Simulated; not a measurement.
# NiS2, PBE with spin-orbit coupling: a self-consistent calculation at fixed positions

Program: an electronic-structure code (development build), plane waves with its own PAW datasets. The cell is a known structure type with other elements put in, at an estimated volume. It was generated, and needn't be a real material.

## Input

Lengths are in Å, energies in eV and positions fractional. Keys for the starting density, mixing and convergence are left out.

```yaml
crystal:
  lattice:
    - [3.357291, 0.0, 0.0]
    - [-1.678646, 2.9075, 0.0]
    - [0.0, 0.0, 5.12602]
  atoms:
    - { symbol: Ni, position: [0.0, 0.0, 0.0], spin: 2, spin_axis: [0.0, 0.0, 1.0] }
    - { symbol: S, position: [0.6667, 0.3333, 0.2639] }
    - { symbol: S, position: [0.3333, 0.6667, 0.7361] }
kpoints:
  mp_grid: { grid: [6, 6, 4], shift: [0.0, 0.0, 0.0] }
magnetization:
  noncollinear: true
  spin_orbit: true
scf:
  occupations: { method: fermi_dirac, width: 0.0821 }
hamiltonian:
  pseudopotentials: { kind: paw_fr }
  xc: pbe
basis:
  ecutwfc: 420
```

## Result

- Free energy: -7644.5328 eV per cell, -2548.1776 eV per atom (its zero depends on the PAW datasets)
- Energy extrapolated to zero smearing: -7644.5132 eV per cell
- Valence electrons: 30
- k-points at the start of the run: 47
- Spin: spinor wavefunctions, with every site's spin moment under 0.01 μB

Electrons near each atom are the smooth valence density's integral over a sphere (radii in Å: Ni 1.38, S 1.32). The spheres may overlap, only waves up to 11 Å⁻¹ are summed, and the values aren't ionic charges.

| Atom | Electrons |
|---|---|
| Ni 1 | 17.76 |
| S 2 | 5.17 |
| S 3 | 5.17 |

Long-wave Fourier components of the smooth valence density, as the integral over the cell of the density times exp(-iG·r), in electrons:

| h k l | d, Å | Re | Im |
|---|---|---|---|
| 0 0 1 | 5.126 | 15.3 | 0.00 |
| 1 -1 0 | 2.908 | 10.9 | 0.00 |
| 1 0 0 | 2.908 | 10.9 | 0.00 |
| 0 1 0 | 2.908 | 10.9 | 0.00 |
| 0 0 2 | 2.563 | 8.78 | 0.00 |
| 1 -1 1 | 2.529 | 9.39 | 0.00 |
| 1 -1 -1 | 2.529 | 15.5 | 0.00 |
| 1 0 1 | 2.529 | 15.5 | 0.00 |
| 1 0 -1 | 2.529 | 9.39 | 0.00 |
| 0 1 1 | 2.529 | 9.39 | 0.00 |
| 0 1 -1 | 2.529 | 15.5 | 0.00 |
| 1 -1 2 | 1.923 | 10.9 | 0.00 |
| 1 -1 -2 | 1.923 | 10.5 | 0.00 |
| 0 1 2 | 1.923 | 10.9 | 0.00 |

This state isn't known to be the ground state.
